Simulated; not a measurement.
# Yb2Pt6, PBE: a self-consistent calculation at fixed positions

Program: an electronic-structure code (development build), plane waves with its own PAW datasets. The cell matches entry 1539219 of the Crystallography Open Database, at 1.023 times its volume per atom.

## Input

Lengths are in Å, energies in eV and positions fractional. Keys for the starting density, mixing and convergence are left out.

```yaml
crystal:
  lattice:
    - [4.08594849, 4.08594849, 0.0]
    - [0.0, 4.08594849, 4.08594849]
    - [4.08594849, 0.0, 4.08594849]
  atoms:
    - { symbol: Yb, position: [0.0, 0.0, 0.0], spin: 1.0 }
    - { symbol: Yb, position: [0.5, 0.5, 0.5], spin: -1.0 }
    - { symbol: Pt, position: [0.0, 0.5, 0.0] }
    - { symbol: Pt, position: [0.5, 0.0, 0.5] }
    - { symbol: Pt, position: [0.0, 0.0, 0.5] }
    - { symbol: Pt, position: [0.5, 0.5, 0.0] }
    - { symbol: Pt, position: [0.0, 0.5, 0.5] }
    - { symbol: Pt, position: [0.5, 0.0, 0.0] }
kpoints:
  mp_grid: { grid: [4, 4, 4], shift: [0.0, 0.0, 0.0] }
magnetization:
  spin_polarized: true
scf:
  occupations: { method: cold, width: 0.0594 }
hamiltonian:
  pseudopotentials: { kind: paw }
  xc: pbe
basis:
  ecutwfc: 420
```

## Result

- Free energy: -102734.1215 eV per cell, -12841.7652 eV per atom (its zero depends on the PAW datasets)
- Energy extrapolated to zero smearing: -102734.1242 eV per cell
- Valence electrons: 156
- k-points at the start of the run: 8
- Spin: collinear
- Total spin moment of the cell: about 1.1 μB

Electrons near each atom are the smooth valence density's integral over a sphere (radii in Å: Yb 1.40, Pt 1.40). The spheres may overlap, only waves up to 11 Å⁻¹ are summed, and the values aren't ionic charges. The spin moments are the program's own, from other spheres that don't overlap.

| Atom | Electrons | Spin moment, μB |
|---|---|---|
| Yb 1 | 22.31 | 0.46 |
| Yb 2 | 22.31 | 0.46 |
| Pt 3 | 16.99 | 0.04 |
| Pt 4 | 16.99 | 0.04 |
| Pt 5 | 16.99 | 0.04 |
| Pt 6 | 16.99 | 0.04 |
| Pt 7 | 16.99 | 0.04 |
| Pt 8 | 16.99 | 0.04 |

Long-wave Fourier components of the smooth valence density, as its integral over the cell times exp(-iG·r), in electrons:

| h k l | d, Å | Re | Im |
|---|---|---|---|
| 0 1 1 | 4.086 | 11.1 | 0.00 |
| 1 0 1 | 4.086 | 11.1 | 0.00 |
| 1 1 0 | 4.086 | 11.1 | 0.00 |
| 0 1 -1 | 2.889 | 11.1 | 0.00 |
| 1 0 -1 | 2.889 | 11.1 | 0.00 |
| 1 1 2 | 2.889 | 11.1 | 0.00 |
| 1 -1 0 | 2.889 | 11.1 | 0.00 |
| 1 2 1 | 2.889 | 11.1 | 0.00 |
| 2 1 1 | 2.889 | 11.1 | 0.00 |
| 0 0 2 | 2.359 | 77.0 | 0.00 |
| 0 2 0 | 2.359 | 77.0 | 0.00 |
| 2 0 0 | 2.359 | 77.0 | 0.00 |
| 2 2 2 | 2.359 | 77.0 | 0.00 |
| 0 2 2 | 2.043 | 63.8 | 0.00 |

This state isn't known to be the ground state.
